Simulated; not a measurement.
# CrO2H, a composed functional: a self-consistent calculation at fixed positions

Program: an electronic-structure code (development build), plane waves with its own PAW datasets. The cell matches entry 9012135 of the Crystallography Open Database, at 0.985 times its volume per atom.

## Input

Lengths are in Å, energies in eV and positions fractional. Keys for the starting density, mixing and convergence are left out.

```yaml
crystal:
  lattice:
    - [1.48184219, 0.85553878, 4.4337574]
    - [-1.48184219, 0.85553878, 4.4337574]
    - [0.0, -1.71108751, 4.4337574]
  atoms:
    - { symbol: Cr, position: [0.0, 0.0, 0.0], spin: 3.0 }
    - { symbol: O, position: [0.6075, 0.6075, 0.6075], spin: 0.0 }
    - { symbol: O, position: [0.4246, 0.4246, 0.4246], spin: 0.0 }
    - { symbol: H, position: [0.4903, 0.4903, 0.4903], spin: 0.0 }
kpoints:
  mp_grid: { grid: [4, 4, 4], shift: [0, 0, 0] }
magnetization:
  spin_polarized: true
scf:
  occupations: { method: gaussian, width: 0.2602 }
hamiltonian:
  pseudopotentials: { kind: paw }
  xc:
    exchange: hjs_pbesol
    correlation: pbesol
    exx: { coeff: 0.282, omega: 0.191 }
basis:
  ecutwfc: 420
```

## Result

The hybrid ran on the mesh above. Its free energy and density were then corrected to a 7×7×7 mesh, by adding the change that a PBEsol run showed between the two meshes.

- Free energy: -4500.8058 eV per cell, -1125.2014 eV per atom (its zero depends on the PAW datasets)
- Valence electrons: 27
- k-points at the start of the run: 13
- Spin: collinear
- Total spin moment of the cell: about 3.0 μB

Electrons near each atom are the smooth valence density's integral over a sphere (radii in Å: Cr 1.40, O 0.95, H 0.66). The spheres may overlap, only waves up to 11 Å⁻¹ are summed, and the values aren't ionic charges. The spin moments are the program's own, from other spheres that don't overlap.

| Atom | Electrons | Spin moment, μB |
|---|---|---|
| Cr 1 | 14.24 | 2.38 |
| O 2 | 5.89 | 0.02 |
| O 3 | 6.02 | 0.00 |
| H 4 | 1.36 | 0.00 |

Long-wave Fourier components of the smooth valence density, as the integral over the cell of the density times exp(-iG·r), in electrons:

| h k l | d, Å | Re | Im |
|---|---|---|---|
| 1 1 1 | 4.434 | 12.1 | -0.65 |
| 0 1 0 | 2.520 | 1.11 | 0.67 |
| 0 0 1 | 2.520 | 1.11 | 0.67 |
| 1 0 0 | 2.520 | 1.11 | 0.67 |
| 1 1 0 | 2.394 | 11.3 | -0.59 |
| 0 1 1 | 2.394 | 11.3 | -0.59 |
| 1 0 1 | 2.394 | 11.3 | -0.59 |
| 2 2 2 | 2.217 | 2.17 | 3.96 |
| 1 2 1 | 2.032 | 3.25 | 1.77 |
| 2 1 1 | 2.032 | 3.25 | 1.77 |
| 1 1 2 | 2.032 | 3.25 | 1.77 |
| 2 2 1 | 1.847 | 10.3 | -2.67 |
| 1 2 2 | 1.847 | 10.3 | -2.67 |
| 2 1 2 | 1.847 | 10.3 | -2.67 |

This state isn't known to be the ground state. The atoms' spin moments are those before the correction to the finer mesh. A hybrid can settle in a wrong state on a partly filled d or f shell, so these values are doubtful.
